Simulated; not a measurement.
# Cu4S2O10, r2SCAN: a self-consistent calculation at fixed positions

Program: an electronic-structure code (development build), plane waves with its own PAW datasets. The cell is disordered. It was generated, and needn't be a real material.

## Input

Lengths are in Å, energies in eV and positions fractional. Keys for the starting density, mixing and convergence are left out.

```yaml
crystal:
  lattice:
    - [6.514404, -0.246769, 1.303471]
    - [0.179811, 5.002665, 0.630122]
    - [0.100004, -0.546016, 5.922404]
  atoms:
    - { symbol: Cu, position: [0.063125, 0.146629, 0.895554] }
    - { symbol: Cu, position: [0.666327, 0.861623, 0.286257] }
    - { symbol: Cu, position: [0.131267, 0.658961, 0.235868] }
    - { symbol: Cu, position: [0.435349, 0.44835, 0.860795] }
    - { symbol: S, position: [0.915073, 0.651591, 0.899369] }
    - { symbol: S, position: [0.051228, 0.154008, 0.375511] }
    - { symbol: O, position: [0.825004, 0.37077, 0.200103] }
    - { symbol: O, position: [0.393186, 0.1471, 0.194742] }
    - { symbol: O, position: [0.588533, 0.375059, 0.458274] }
    - { symbol: O, position: [0.691112, 0.766402, 0.681269] }
    - { symbol: O, position: [0.8661, 0.463256, 0.583319] }
    - { symbol: O, position: [0.29579, 0.297047, 0.543771] }
    - { symbol: O, position: [0.230122, 0.739736, 0.642793] }
    - { symbol: O, position: [0.438178, 0.999355, 0.662661] }
    - { symbol: O, position: [0.708059, 0.147167, 0.689005] }
    - { symbol: O, position: [0.506784, 0.896608, 0.956238] }
kpoints:
  mp_grid: { grid: [3, 4, 3], shift: [0.0, 0.0, 0.0] }
magnetization:
  spin_polarized: false
scf:
  occupations: { method: cold, width: 0.1834 }
  lower_state_search: "off"
hamiltonian:
  pseudopotentials: { kind: paw }
  xc: r2scan
basis:
  ecutwfc: 500
```

## Result

- Free energy: -33975.3660 eV per cell, -2123.4604 eV per atom (its zero depends on the PAW datasets)
- Energy extrapolated to zero smearing: -33975.3679 eV per cell
- Valence electrons: 148
- k-points at the start of the run: 19
- Spin: not polarised

Electrons near each atom are the smooth valence density's integral over a sphere (radii in Å: Cu 1.40, S 1.32, O 0.95). The spheres may overlap, only waves up to 11 Å⁻¹ are summed, and the values aren't ionic charges.

| Atom | Electrons |
|---|---|
| Cu 1 | 17.93 |
| Cu 2 | 17.81 |
| Cu 3 | 17.93 |
| Cu 4 | 17.90 |
| S 5 | 4.92 |
| S 6 | 4.92 |
| O 7 | 5.34 |
| O 8 | 5.29 |
| O 9 | 5.24 |
| O 10 | 5.33 |
| O 11 | 5.34 |
| O 12 | 5.29 |
| O 13 | 5.29 |
| O 14 | 5.24 |
| O 15 | 5.26 |
| O 16 | 5.28 |

Long-wave Fourier components of the smooth valence density, as its integral over the cell times exp(-iG·r), in electrons:

| h k l | d, Å | Re | Im |
|---|---|---|---|
| 1 0 0 | 6.492 | -5.95 | -4.19 |
| 0 0 1 | 5.807 | 5.93 | 2.05 |
| 0 1 0 | 5.042 | -2.14 | -0.32 |
| 1 0 1 | 4.879 | 12.7 | -21.6 |
| 1 1 0 | 4.013 | -8.36 | 6.51 |
| 1 -1 0 | 3.952 | 5.78 | 11.3 |
| 1 0 -1 | 3.929 | -1.33 | -1.68 |
| 0 1 1 | 3.864 | 22.3 | -8.06 |
| 0 1 -1 | 3.752 | -20.5 | -2.21 |
| 1 1 1 | 3.572 | 21.6 | 11.5 |
| 1 -1 1 | 3.443 | 14.4 | 29.4 |
| 2 0 0 | 3.246 | 7.90 | -19.7 |
| 2 0 1 | 3.134 | 0.74 | 19.5 |
| 1 -1 -1 | 3.115 | 13.2 | -15.3 |

This state isn't known to be the ground state.
